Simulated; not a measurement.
# C3OH8, BLYP: a self-consistent calculation at fixed positions

Program: an electronic-structure code (development build), plane waves with its own PAW datasets. The system is an isolated atom, molecule or cluster in a periodic box.

## Input

Lengths are in Å, energies in eV and positions fractional. Keys for the starting density, mixing and convergence are left out.

```yaml
crystal:
  lattice:
    - [12.563395, 0.0, 0.0]
    - [0.0, 12.643294, 0.0]
    - [0.0, 0.0, 11.165797]
  atoms:
    - { symbol: C, position: [0.552787147, 0.396196975, 0.516238339] }
    - { symbol: C, position: [0.504703721, 0.507259126, 0.484282303] }
    - { symbol: O, position: [0.561268519, 0.583019363, 0.566019888] }
    - { symbol: C, position: [0.387988544, 0.501714312, 0.509728143] }
    - { symbol: H, position: [0.52617162, 0.349246441, 0.449299988] }
    - { symbol: H, position: [0.648532481, 0.407681147, 0.471036539] }
    - { symbol: H, position: [0.561220891, 0.37210625, 0.596514668] }
    - { symbol: H, position: [0.519721549, 0.529351451, 0.395459911] }
    - { symbol: H, position: [0.525341486, 0.650753559, 0.54091276] }
    - { symbol: H, position: [0.385353651, 0.508014361, 0.604540089] }
    - { symbol: H, position: [0.356415987, 0.417334006, 0.482980904] }
    - { symbol: H, position: [0.351467519, 0.571414918, 0.475970458] }
kpoints:
  mp_grid: { grid: [1, 1, 1], shift: [0.0, 0.0, 0.0] }
magnetization:
  spin_polarized: false
scf:
  occupations: { method: fermi_dirac, width: 0.0119 }
  lower_state_search: "off"
hamiltonian:
  pseudopotentials: { kind: paw }
  xc: blyp
basis:
  ecutwfc: 420
```

## Result

- Free energy: -1451.3131 eV per cell, -120.9428 eV per atom (its zero depends on the PAW datasets)
- Energy extrapolated to zero smearing: -1451.3131 eV per cell
- Valence electrons: 26
- k-points at the start of the run: 1
- Spin: not polarised

Electrons near each atom are the smooth valence density's integral over a sphere (radii in Å: C 1.06, O 0.95, H 0.66). The spheres may overlap, only waves up to 11 Å⁻¹ are summed, and the values aren't ionic charges.

| Atom | Electrons |
|---|---|
| C 1 | 4.62 |
| C 2 | 4.67 |
| O 3 | 5.84 |
| C 4 | 4.66 |
| H 5 | 0.99 |
| H 6 | 0.68 |
| H 7 | 1.06 |
| H 8 | 0.95 |
| H 9 | 0.97 |
| H 10 | 0.92 |
| H 11 | 0.78 |
| H 12 | 0.92 |

Long-wave Fourier components of the smooth valence density, as its integral over the cell times exp(-iG·r), in electrons:

| h k l | d, Å | Re | Im |
|---|---|---|---|
| 0 1 0 | 12.643 | -22.3 | -0.26 |
| 1 0 0 | 12.563 | -22.2 | 0.61 |
| 0 0 1 | 11.166 | -23.9 | 2.80 |
| 1 1 0 | 8.912 | 19.2 | 0.24 |
| 1 -1 0 | 8.912 | 18.6 | 0.07 |
| 0 1 1 | 8.369 | 19.5 | -1.88 |
| 0 1 -1 | 8.369 | 21.5 | 2.67 |
| 1 0 1 | 8.346 | 19.6 | -2.90 |
| 1 0 -1 | 8.346 | 21.0 | 2.02 |
| 1 1 1 | 6.965 | -16.3 | 1.15 |
| 1 1 -1 | 6.965 | -19.1 | -2.07 |
| 1 -1 1 | 6.965 | -17.5 | 2.31 |
| 1 -1 -1 | 6.965 | -16.6 | -2.37 |
| 0 2 0 | 6.322 | 13.5 | -0.50 |

This state isn't known to be the ground state.
